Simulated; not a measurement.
# Tb2Ge4Co4, PBE +U: a self-consistent calculation at fixed positions

Program: an electronic-structure code (development build), plane waves with its own PAW datasets. The cell matches entry 1006162 of the Crystallography Open Database, at 1.006 times its volume per atom.

## Input

Lengths are in Å, energies in eV and positions fractional. Keys for the starting density, mixing and convergence are left out.

```yaml
crystal:
  lattice:
    - [0.0, 0.0, 10.1246101]
    - [3.98672178, 0.0, 0.0]
    - [0.0, 3.98672178, 0.0]
  atoms:
    - { symbol: Tb, position: [0.0, 0.0, 0.0] }
    - { symbol: Tb, position: [0.5, 0.5, 0.5] }
    - { symbol: Ge, position: [0.3725, 0.0, 0.0] }
    - { symbol: Ge, position: [0.8725, 0.5, 0.5] }
    - { symbol: Ge, position: [0.1275, 0.5, 0.5] }
    - { symbol: Ge, position: [0.6275, 0.0, 0.0] }
    - { symbol: Co, position: [0.25, 0.0, 0.5] }
    - { symbol: Co, position: [0.75, 0.5, 0.0] }
    - { symbol: Co, position: [0.25, 0.5, 0.0] }
    - { symbol: Co, position: [0.75, 0.0, 0.5] }
kpoints:
  mp_grid: { grid: [2, 5, 5], shift: [0.5, 0.0, 0.0] }
magnetization:
  spin_polarized: true
scf:
  occupations: { method: methfessel_paxton, width: 0.2075 }
hamiltonian:
  pseudopotentials: { kind: paw }
  xc: pbe
  hubbard:
    projectors: all-electron-ortho-atomic
    sites:
      - { species: Co, l: d, u_eff: 5.68 }
      - { species: Tb, l: f, u_eff: 2.23 }
basis:
  ecutwfc: 420
```

## Result

- Free energy: -57565.0690 eV per cell, -5756.5069 eV per atom (its zero depends on the PAW datasets)
- Energy extrapolated to zero smearing: -57565.0669 eV per cell
- Valence electrons: 162
- k-points at the start of the run: 25 (the crystal's symmetry wasn't imposed)
- Spin: collinear
- Total spin moment of the cell: about 0.0 μB

Electrons near each atom are the smooth valence density's integral over a sphere (radii in Å: Tb 1.40, Ge 1.40, Co 1.39). The spheres may overlap, only waves up to 11 Å⁻¹ are summed, and the values aren't ionic charges. The spin moments are the program's own, from other spheres that don't overlap.

| Atom | Electrons | Spin moment, μB |
|---|---|---|
| Tb 1 | 16.74 | 6.01 |
| Tb 2 | 16.74 | -6.01 |
| Ge 3 | 13.43 | 0.01 |
| Ge 4 | 13.43 | -0.01 |
| Ge 5 | 13.43 | -0.01 |
| Ge 6 | 13.43 | 0.01 |
| Co 7 | 16.84 | 1.78 |
| Co 8 | 16.84 | 1.78 |
| Co 9 | 16.84 | -1.78 |
| Co 10 | 16.84 | -1.78 |

Long-wave Fourier components of the smooth valence density, as its integral over the cell times exp(-iG·r), in electrons:

| h k l | d, Å | Re | Im |
|---|---|---|---|
| 2 0 0 | 5.062 | -31.1 | 0.00 |
| 1 0 1 | 3.709 | -3.47 | 0.00 |
| 1 0 -1 | 3.709 | -3.47 | 0.00 |
| 1 1 0 | 3.709 | -3.48 | 0.00 |
| 1 -1 0 | 3.709 | -3.47 | 0.00 |
| 0 1 1 | 2.819 | 10.3 | 0.00 |
| 0 1 -1 | 2.819 | 10.3 | 0.00 |
| 3 0 1 | 2.576 | 46.2 | 0.00 |
| 3 0 -1 | 2.576 | 46.2 | 0.00 |
| 3 1 0 | 2.576 | 46.2 | 0.00 |
| 3 -1 0 | 2.576 | 46.2 | 0.00 |
| 4 0 0 | 2.531 | 30.5 | 0.00 |
| 2 1 1 | 2.463 | 63.0 | 0.00 |
| 2 1 -1 | 2.463 | 63.0 | 0.00 |

A later search on this cell and these settings reached a lower state, so the state above isn't the ground state. An open f shell has many self-consistent states, and a run often ends in a higher one.
